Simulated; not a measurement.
# Sn2MgK6, a composed functional: a self-consistent calculation at fixed positions

Program: an electronic-structure code (development build), plane waves with its own PAW datasets. The cell is a known structure type with other elements put in, at an estimated volume. It was generated, and needn't be a real material.

## Input

Lengths are in Å, energies in eV and positions fractional. Keys for the starting density, mixing and convergence are left out.

```yaml
crystal:
  lattice:
    - [0.0, 6.270688, 0.0]
    - [5.772543, -3.135344, 0.0]
    - [1.498341, 0.0, -10.567529]
  atoms:
    - { symbol: Sn, position: [0.14474, 0.28948, 0.75097] }
    - { symbol: Sn, position: [0.85526, 0.71052, 0.24903] }
    - { symbol: Mg, position: [0.0, 0.0, 0.0] }
    - { symbol: K, position: [0.4703, 0.9406, 0.7247] }
    - { symbol: K, position: [0.5297, 0.0594, 0.2753] }
    - { symbol: K, position: [0.2926, 0.5852, 0.0705] }
    - { symbol: K, position: [0.7074, 0.4148, 0.9295] }
    - { symbol: K, position: [0.1736, 0.3472, 0.4092] }
    - { symbol: K, position: [0.8264, 0.6528, 0.5908] }
kpoints:
  mp_grid: { grid: [2, 2, 1], shift: [0, 0, 0] }
magnetization:
  spin_polarized: false
scf:
  occupations: { method: fermi_dirac }
hamiltonian:
  pseudopotentials: { kind: paw }
  xc:
    exchange: hjs_pbesol
    correlation: pbesol
    exx: { coeff: 0.15, omega: 0.218 }
basis:
  ecutwfc: 420
```

## Result

The hybrid ran on the mesh above. Its free energy and density were then corrected to a 4×3×2 mesh, by adding the change that a PBEsol run showed between the two meshes.

- Free energy: -22966.3900 eV per cell, -2551.8211 eV per atom (its zero depends on the PAW datasets)
- Valence electrons: 92
- k-points at the start of the run: 3
- Spin: not polarised

Electrons near each atom are the smooth valence density's integral over a sphere (radii in Å: Sn 1.40, Mg 1.40, K 1.40). The spheres may overlap, only waves up to 11 Å⁻¹ are summed, and the values aren't ionic charges.

| Atom | Electrons |
|---|---|
| Sn 1 | 12.16 |
| Sn 2 | 12.16 |
| Mg 3 | 8.80 |
| K 4 | 7.83 |
| K 5 | 7.83 |
| K 6 | 7.84 |
| K 7 | 7.84 |
| K 8 | 7.82 |
| K 9 | 7.82 |

Long-wave Fourier components of the smooth valence density, as its integral over the cell times exp(-iG·r), in electrons:

| h k l | d, Å | Re | Im |
|---|---|---|---|
| 0 0 1 | 10.568 | 8.18 | 0.00 |
| 0 1 0 | 5.715 | -4.49 | 0.00 |
| 1 0 0 | 5.498 | 12.1 | 0.00 |
| 1 -1 0 | 5.498 | 12.1 | 0.00 |
| 0 1 1 | 5.351 | 16.8 | 0.00 |
| 0 0 2 | 5.284 | -13.6 | 0.00 |
| 1 0 1 | 5.018 | 10.2 | 0.00 |
| 1 -1 -1 | 5.018 | 10.2 | 0.00 |
| 0 1 -1 | 4.756 | -11.5 | 0.00 |
| 1 0 -1 | 4.748 | -5.98 | 0.00 |
| 1 -1 1 | 4.748 | -5.98 | 0.00 |
| 0 1 2 | 4.184 | 8.02 | 0.00 |
| 1 0 2 | 3.945 | 7.67 | 0.00 |
| 1 -1 -2 | 3.945 | 7.67 | 0.00 |

This state isn't known to be the ground state.
